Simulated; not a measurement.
# O4Bi2IEr, a composed functional: a self-consistent calculation at fixed positions

Program: an electronic-structure code (development build), plane waves with its own PAW datasets. The cell is a slab in vacuum. It was generated, and needn't be a real material.

## Input

Lengths are in Å, energies in eV and positions fractional. Keys for the starting density, mixing and convergence are left out.

```yaml
crystal:
  lattice:
    - [10.100858, 0.0, 0.0]
    - [-0.053618, -3.982872, 0.0]
    - [0.0, 0.0, 16.393357]
  atoms:
    - { symbol: O, position: [0.117804, 0.885796, 0.047397] }
    - { symbol: O, position: [0.032695, 0.474303, 0.1538] }
    - { symbol: O, position: [0.726239, 0.967985, 0.199453] }
    - { symbol: O, position: [0.777964, 0.474303, 0.09471] }
    - { symbol: Bi, position: [0.220083, 0.44597, 0.075849] }
    - { symbol: Bi, position: [0.611904, 0.46647, 0.17236] }
    - { symbol: I, position: [0.493661, 0.035795, 0.008228] }
    - { symbol: Er, position: [0.918188, 0.013897, 0.127842] }
kpoints:
  mp_grid: { grid: [2, 5, 1], shift: [0.0, 0.0, 0.0] }
magnetization:
  spin_polarized: false
scf:
  occupations: { method: fermi_dirac }
  lower_state_search: "off"
hamiltonian:
  pseudopotentials: { kind: paw }
  xc: { exchange: { pbe: 0.83, slater: 0.17 }, correlation: lyp }
basis:
  ecutwfc: 420
```

## Result

- Free energy: -46378.5484 eV per cell, -5797.3186 eV per atom (its zero depends on the PAW datasets)
- Energy extrapolated to zero smearing: -46378.2396 eV per cell
- Valence electrons: 93
- k-points at the start of the run: 6
- Spin: not polarised

Electrons near each atom are the smooth valence density's integral over a sphere (radii in Å: O 0.95, Bi 1.40, I 1.40, Er 1.40). The spheres may overlap, only waves up to 11 Å⁻¹ are summed, and the values aren't ionic charges.

| Atom | Electrons |
|---|---|
| O 1 | 5.56 |
| O 2 | 5.57 |
| O 3 | 5.55 |
| O 4 | 5.56 |
| Bi 5 | 12.65 |
| Bi 6 | 12.67 |
| I 7 | 15.05 |
| Er 8 | 19.89 |

Long-wave Fourier components of the smooth valence density, as its integral over the cell times exp(-iG·r), in electrons:

| h k l | d, Å | Re | Im |
|---|---|---|---|
| 0 0 1 | 16.393 | 67.3 | -51.5 |
| 1 0 0 | 10.100 | 4.43 | 11.6 |
| 1 0 1 | 8.599 | 17.5 | -9.06 |
| 1 0 -1 | 8.599 | -13.6 | 10.8 |
| 0 0 2 | 8.197 | 15.4 | -61.6 |
| 1 0 2 | 6.364 | 5.22 | -35.2 |
| 1 0 -2 | 6.364 | -17.8 | -0.38 |
| 0 0 3 | 5.465 | -17.6 | -33.1 |
| 2 0 0 | 5.050 | 9.64 | -6.15 |
| 2 0 1 | 4.826 | 4.80 | -3.06 |
| 2 0 -1 | 4.826 | 13.5 | -1.67 |
| 1 0 3 | 4.806 | -25.5 | -39.6 |
| 1 0 -3 | 4.806 | -11.9 | -5.48 |
| 2 0 2 | 4.300 | 5.89 | 1.42 |

This state isn't known to be the ground state.
